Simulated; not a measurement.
# PuS, RPBE: a self-consistent calculation at fixed positions

Program: an electronic-structure code (development build), plane waves with its own PAW datasets. The cell matches entry 1537639 of the Crystallography Open Database, at 1.013 times its volume per atom.

## Input

Lengths are in Å, energies in eV and positions fractional. Keys for the starting density, mixing and convergence are left out.

```yaml
crystal:
  lattice:
    - [0.0, 2.777083, 2.777083]
    - [2.777083, 0.0, 2.777083]
    - [2.777083, 2.777083, 0.0]
  atoms:
    - { symbol: Pu, position: [0.0, 0.0, 0.0] }
    - { symbol: S, position: [0.5, 0.5, 0.5] }
kpoints:
  mp_grid: { grid: [6, 6, 6], shift: [0.0, 0.0, 0.0] }
magnetization:
  spin_polarized: false
scf:
  occupations: { method: fermi_dirac }
  lower_state_search: "off"
hamiltonian:
  pseudopotentials: { kind: paw }
  xc: rpbe
basis:
  ecutwfc: 420
```

## Result

- Free energy: -15998.8396 eV per cell, -7999.4198 eV per atom (its zero depends on the PAW datasets)
- Energy extrapolated to zero smearing: -15998.6159 eV per cell
- Valence electrons: 22
- k-points at the start of the run: 16
- Spin: not polarised

Electrons near each atom are the smooth valence density's integral over a sphere (radii in Å: Pu 1.40, S 1.32). The spheres may overlap, only waves up to 11 Å⁻¹ are summed, and the values aren't ionic charges.

| Atom | Electrons |
|---|---|
| Pu 1 | 13.28 |
| S 2 | 5.55 |

Long-wave Fourier components of the smooth valence density, as the integral over the cell of the density times exp(-iG·r), in electrons:

| h k l | d, Å | Re | Im |
|---|---|---|---|
| 0 0 1 | 3.207 | 5.12 | 0.00 |
| 0 1 0 | 3.207 | 5.12 | 0.00 |
| 1 0 0 | 3.207 | 5.12 | 0.00 |
| 1 1 1 | 3.207 | 5.12 | 0.00 |
| 0 1 1 | 2.777 | 8.89 | 0.00 |
| 1 0 1 | 2.777 | 8.89 | 0.00 |
| 1 1 0 | 2.777 | 8.89 | 0.00 |
| 0 1 -1 | 1.964 | 4.04 | 0.00 |
| 1 0 -1 | 1.964 | 4.04 | 0.00 |
| 1 1 2 | 1.964 | 4.04 | 0.00 |
| 1 2 1 | 1.964 | 4.04 | 0.00 |
| 1 -1 0 | 1.964 | 4.04 | 0.00 |
| 2 1 1 | 1.964 | 4.04 | 0.00 |
| 0 1 2 | 1.675 | 1.78 | 0.00 |

This state isn't known to be the ground state.
